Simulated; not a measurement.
# Li2Be2B2O6, r2SCAN: a self-consistent calculation at fixed positions

Program: an electronic-structure code (development build), plane waves with its own PAW datasets. The cell is strained, with displaced atoms. It was generated, and needn't be a real material.

## Input

Lengths are in Å, energies in eV and positions fractional. Keys for the starting density, mixing and convergence are left out.

```yaml
crystal:
  lattice:
    - [4.593756, 0.011283, 0.003878]
    - [2.264564, 4.071676, -0.011154]
    - [1.81585, 1.466915, 5.36508]
  atoms:
    - { symbol: Li, position: [0.750523, 0.129963, 0.159712] }
    - { symbol: Li, position: [0.252251, 0.863387, 0.848384] }
    - { symbol: Be, position: [0.340955, 0.733801, 0.346085] }
    - { symbol: Be, position: [0.649101, 0.2655, 0.65561] }
    - { symbol: B, position: [0.069828, 0.40214, 0.266654] }
    - { symbol: B, position: [0.927557, 0.601005, 0.731969] }
    - { symbol: O, position: [0.126989, 0.685139, 0.209046] }
    - { symbol: O, position: [0.880066, 0.305459, 0.794225] }
    - { symbol: O, position: [0.324571, 0.106609, 0.258357] }
    - { symbol: O, position: [0.667997, 0.909668, 0.732068] }
    - { symbol: O, position: [0.269624, 0.568926, 0.669787] }
    - { symbol: O, position: [0.75466, 0.418456, 0.339839] }
kpoints:
  mp_grid: { grid: [5, 5, 4], shift: [0.5, 0.5, 0.0] }
magnetization:
  spin_polarized: false
scf:
  occupations: { method: fermi_dirac, width: 0.0108 }
  lower_state_search: "off"
hamiltonian:
  pseudopotentials: { kind: paw }
  xc: r2scan
basis:
  ecutwfc: 500
```

## Result

- Free energy: -4337.9654 eV per cell, -361.4971 eV per atom (its zero depends on the PAW datasets)
- Energy extrapolated to zero smearing: -4337.9654 eV per cell
- Valence electrons: 52
- k-points at the start of the run: 51
- Spin: not polarised

Electrons near each atom are the smooth valence density's integral over a sphere (radii in Å: Li 1.40, Be 1.31, B 1.15, O 0.95). The spheres may overlap, only waves up to 11 Å⁻¹ are summed, and the values aren't ionic charges.

| Atom | Electrons |
|---|---|
| Li 1 | 3.71 |
| Li 2 | 3.80 |
| Be 3 | 4.20 |
| Be 4 | 4.76 |
| B 5 | 5.82 |
| B 6 | 5.11 |
| O 7 | 6.02 |
| O 8 | 5.97 |
| O 9 | 6.05 |
| O 10 | 6.03 |
| O 11 | 5.98 |
| O 12 | 6.04 |

Long-wave Fourier components of the smooth valence density, as its integral over the cell times exp(-iG·r), in electrons:

| h k l | d, Å | Re | Im |
|---|---|---|---|
| 0 0 1 | 5.368 | -2.79 | 0.04 |
| 1 0 0 | 3.956 | 3.90 | -0.26 |
| 0 1 0 | 3.926 | -4.39 | -0.87 |
| 1 1 1 | 3.806 | -1.29 | 0.58 |
| 1 1 0 | 3.668 | 1.32 | 0.17 |
| 0 1 1 | 3.654 | 0.99 | 0.32 |
| 1 0 1 | 3.465 | -3.07 | -1.39 |
| 1 0 -1 | 2.962 | 7.16 | 0.20 |
| 0 1 -1 | 2.837 | 7.54 | -0.06 |
| 1 1 2 | 2.741 | 17.2 | -0.23 |
| 0 0 2 | 2.684 | -23.3 | -0.05 |
| 1 1 -1 | 2.590 | 1.77 | -0.43 |
| 0 1 2 | 2.546 | 5.19 | -0.04 |
| 1 0 2 | 2.411 | -6.99 | 1.44 |

This state isn't known to be the ground state.
